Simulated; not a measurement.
# SmTa3, HSE06: a self-consistent calculation at fixed positions

Program: an electronic-structure code (development build), plane waves with its own PAW datasets. The cell is a known structure type with other elements put in, at an estimated volume. It was generated, and needn't be a real material.

## Input

Lengths are in Å, energies in eV and positions fractional. Keys for the starting density, mixing and convergence are left out.

```yaml
crystal:
  lattice:
    - [4.25374, 0.0, 0.0]
    - [0.0, 4.25374, 0.0]
    - [0.0, 0.0, 4.25374]
  atoms:
    - { symbol: Sm, position: [0.0, 0.0, 0.0], spin: 5.0 }
    - { symbol: Ta, position: [0.0, 0.5, 0.5] }
    - { symbol: Ta, position: [0.5, 0.0, 0.5] }
    - { symbol: Ta, position: [0.5, 0.5, 0.0] }
kpoints:
  mp_grid: { grid: [4, 4, 4], shift: [0, 0, 0] }
magnetization:
  spin_polarized: true
scf:
  occupations: { method: fermi_dirac, width: 0.0201 }
hamiltonian:
  pseudopotentials: { kind: paw }
  xc: hse06
basis:
  ecutwfc: 420
```

## Result

- Free energy: -38041.1802 eV per cell, -9510.2950 eV per atom (its zero depends on the PAW datasets)
- Energy extrapolated to zero smearing: -38041.1786 eV per cell
- Valence electrons: 55
- k-points at the start of the run: 10
- Spin: collinear
- Total spin moment of the cell: about 4.6 μB

Electrons near each atom are the smooth valence density's integral over a sphere (radii in Å: Sm 1.40, Ta 1.40). The spheres may overlap, only waves up to 11 Å⁻¹ are summed, and the values aren't ionic charges. The spin moments are the program's own, from other spheres that don't overlap.

| Atom | Electrons | Spin moment, μB |
|---|---|---|
| Sm 1 | 14.14 | 5.12 |
| Ta 2 | 11.26 | -0.14 |
| Ta 3 | 11.26 | -0.14 |
| Ta 4 | 11.26 | -0.14 |

Long-wave Fourier components of the smooth valence density, as its integral over the cell times exp(-iG·r), in electrons:

| h k l | d, Å | Re | Im |
|---|---|---|---|
| 0 0 1 | 4.254 | 2.38 | 0.00 |
| 0 1 0 | 4.254 | 2.38 | 0.00 |
| 1 0 0 | 4.254 | 2.38 | 0.00 |
| 0 1 1 | 3.008 | 2.09 | 0.00 |
| 0 1 -1 | 3.008 | 2.14 | 0.00 |
| 1 0 1 | 3.008 | 2.09 | 0.00 |
| 1 0 -1 | 3.008 | 2.14 | 0.00 |
| 1 1 0 | 3.008 | 2.09 | 0.00 |
| 1 -1 0 | 3.008 | 2.14 | 0.00 |
| 1 1 1 | 2.456 | 21.6 | 0.00 |
| 1 1 -1 | 2.456 | 21.6 | 0.00 |
| 1 -1 1 | 2.456 | 21.6 | 0.00 |
| 1 -1 -1 | 2.456 | 21.6 | 0.00 |
| 0 0 2 | 2.127 | 17.0 | 0.00 |

This state isn't known to be the ground state. A hybrid can settle in a wrong state on a partly filled d or f shell, so these values are doubtful.
